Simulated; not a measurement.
# KCd4C3, r2SCAN: a self-consistent calculation at fixed positions

Program: an electronic-structure code (development build), plane waves with its own PAW datasets. The cell is a known structure type with other elements put in, at an estimated volume. It was generated, and needn't be a real material.

## Input

Lengths are in Å, energies in eV and positions fractional. Keys for the starting density, mixing and convergence are left out.

```yaml
crystal:
  lattice:
    - [4.147698, 0.0, 0.0]
    - [-2.073849, 3.592016, 0.0]
    - [-2.073849, 1.197339, 11.236408]
  atoms:
    - { symbol: K, position: [0.5, 0.5, 0.5] }
    - { symbol: Cd, position: [0.09027, 0.90973, 0.27081] }
    - { symbol: Cd, position: [0.90973, 0.09027, 0.72919] }
    - { symbol: Cd, position: [0.30177, 0.69823, 0.90531] }
    - { symbol: Cd, position: [0.69823, 0.30177, 0.09469] }
    - { symbol: C, position: [0.22904, 0.77096, 0.68712] }
    - { symbol: C, position: [0.77096, 0.22904, 0.31288] }
    - { symbol: C, position: [0.0, 0.0, 0.0] }
kpoints:
  mp_grid: { grid: [5, 5, 2], shift: [0.0, 0.0, 0.0] }
magnetization:
  spin_polarized: false
scf:
  occupations: { method: fermi_dirac }
  lower_state_search: "off"
hamiltonian:
  pseudopotentials: { kind: paw }
  xc: r2scan
basis:
  ecutwfc: 500
```

## Result

- Free energy: -35359.8486 eV per cell, -4419.9811 eV per atom (its zero depends on the PAW datasets)
- Energy extrapolated to zero smearing: -35359.7755 eV per cell
- Valence electrons: 101
- k-points at the start of the run: 18
- Spin: not polarised

Electrons near each atom are the smooth valence density's integral over a sphere (radii in Å: K 1.40, Cd 1.40, C 1.06). The spheres may overlap, only waves up to 11 Å⁻¹ are summed, and the values aren't ionic charges.

| Atom | Electrons |
|---|---|
| K 1 | 7.85 |
| Cd 2 | 18.71 |
| Cd 3 | 18.71 |
| Cd 4 | 18.66 |
| Cd 5 | 18.66 |
| C 6 | 3.30 |
| C 7 | 3.30 |
| C 8 | 3.24 |

Long-wave Fourier components of the smooth valence density, as its integral over the cell times exp(-iG·r), in electrons:

| h k l | d, Å | Re | Im |
|---|---|---|---|
| 0 0 1 | 11.236 | 19.3 | 0.00 |
| 0 0 2 | 5.618 | -15.1 | 0.00 |
| 0 0 3 | 3.745 | 7.53 | 0.00 |
| 0 1 0 | 3.572 | 13.2 | 0.00 |
| 1 0 0 | 3.572 | 13.2 | 0.00 |
| 1 -1 -1 | 3.572 | 13.2 | 0.00 |
| 0 1 1 | 3.513 | -7.86 | 0.00 |
| 1 0 -1 | 3.513 | -7.86 | 0.00 |
| 1 -1 0 | 3.513 | -7.86 | 0.00 |
| 0 1 -1 | 3.304 | 1.78 | 0.00 |
| 1 0 1 | 3.304 | 1.78 | 0.00 |
| 1 -1 -2 | 3.304 | 1.78 | 0.00 |
| 0 1 2 | 3.170 | -54.2 | 0.00 |
| 1 0 -2 | 3.170 | -54.2 | 0.00 |

This state isn't known to be the ground state.
